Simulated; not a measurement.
# Cl12Ir4, PBE: a self-consistent calculation at fixed positions

Program: an electronic-structure code (development build), plane waves with its own PAW datasets. The cell is a crystal's, with a point defect. It was generated, and needn't be a real material.

## Input

Lengths are in Å, energies in eV and positions fractional. Keys for the starting density, mixing and convergence are left out.

```yaml
crystal:
  lattice:
    - [-3.340317, 4.816247, 0.002775]
    - [3.376957, 0.031847, 10.120812]
    - [3.445256, 4.890593, -0.007793]
  atoms:
    - { symbol: Cl, position: [0.298811, 0.083612, 0.44474] }
    - { symbol: Cl, position: [0.782938, 0.063355, 0.990438] }
    - { symbol: Cl, position: [0.977752, 0.41746, 0.791918] }
    - { symbol: Cl, position: [0.443624, 0.437254, 0.280344] }
    - { symbol: Cl, position: [0.710259, 0.933948, 0.554562] }
    - { symbol: Cl, position: [0.199132, 0.910822, 0.026503] }
    - { symbol: Cl, position: [0.023094, 0.565105, 0.220481] }
    - { symbol: Ir, position: [0.560627, 0.56758, 0.721391] }
    - { symbol: Ir, position: [0.05116, 0.086592, 0.203451] }
    - { symbol: Ir, position: [0.199391, 0.403059, 0.058018] }
    - { symbol: Ir, position: [0.959285, 0.91953, 0.786395] }
    - { symbol: Cl, position: [0.812948, 0.599632, 0.970306] }
    - { symbol: Cl, position: [0.34183, 0.247745, 0.903995] }
    - { symbol: Cl, position: [0.90825, 0.262533, 0.338385] }
    - { symbol: Cl, position: [0.643036, 0.762711, 0.077835] }
    - { symbol: Cl, position: [0.097662, 0.737389, 0.644973] }
kpoints:
  mp_grid: { grid: [4, 2, 4], shift: [0.0, 0.5, 0.0] }
magnetization:
  spin_polarized: false
scf:
  occupations: { method: fermi_dirac }
  lower_state_search: "off"
hamiltonian:
  pseudopotentials: { kind: paw }
  xc: pbe
total_charge: 2
basis:
  ecutwfc: 420
```

## Result

- Free energy: -60705.4625 eV per cell, -3794.0914 eV per atom (its zero depends on the PAW datasets)
- Energy extrapolated to zero smearing: -60705.2121 eV per cell
- Valence electrons: 150
- k-points at the start of the run: 16
- Spin: not polarised

Electrons near each atom are the smooth valence density's integral over a sphere (radii in Å: Cl 1.28, Ir 1.40). The spheres may overlap, only waves up to 11 Å⁻¹ are summed, and the values aren't ionic charges.

| Atom | Electrons |
|---|---|
| Cl 1 | 6.20 |
| Cl 2 | 6.27 |
| Cl 3 | 6.12 |
| Cl 4 | 6.19 |
| Cl 5 | 6.24 |
| Cl 6 | 6.21 |
| Cl 7 | 6.23 |
| Ir 8 | 15.52 |
| Ir 9 | 16.08 |
| Ir 10 | 16.54 |
| Ir 11 | 16.12 |
| Cl 12 | 6.34 |
| Cl 13 | 6.47 |
| Cl 14 | 6.55 |
| Cl 15 | 6.28 |
| Cl 16 | 6.19 |

Long-wave Fourier components of the smooth valence density, as its integral over the cell times exp(-iG·r), in electrons:

| h k l | d, Å | Re | Im |
|---|---|---|---|
| 0 1 0 | 10.126 | -0.18 | -2.24 |
| 0 0 1 | 5.418 | 28.4 | 4.18 |
| 0 1 1 | 5.409 | -30.9 | -8.80 |
| 1 0 0 | 5.314 | 28.5 | -6.19 |
| 1 -1 0 | 5.309 | 42.9 | 9.74 |
| 0 2 0 | 5.063 | 30.5 | 2.68 |
| 1 0 1 | 4.853 | -3.21 | -16.6 |
| 1 -1 1 | 4.378 | 24.1 | 16.0 |
| 1 1 1 | 4.374 | -19.7 | 13.2 |
| 0 1 -1 | 4.325 | 16.3 | -0.59 |
| 0 2 1 | 4.312 | -5.70 | 13.1 |
| 1 1 0 | 4.270 | 4.20 | -0.72 |
| 1 -2 0 | 4.262 | -4.91 | -7.14 |
| 1 -2 1 | 3.505 | 8.40 | -6.96 |

This state isn't known to be the ground state.
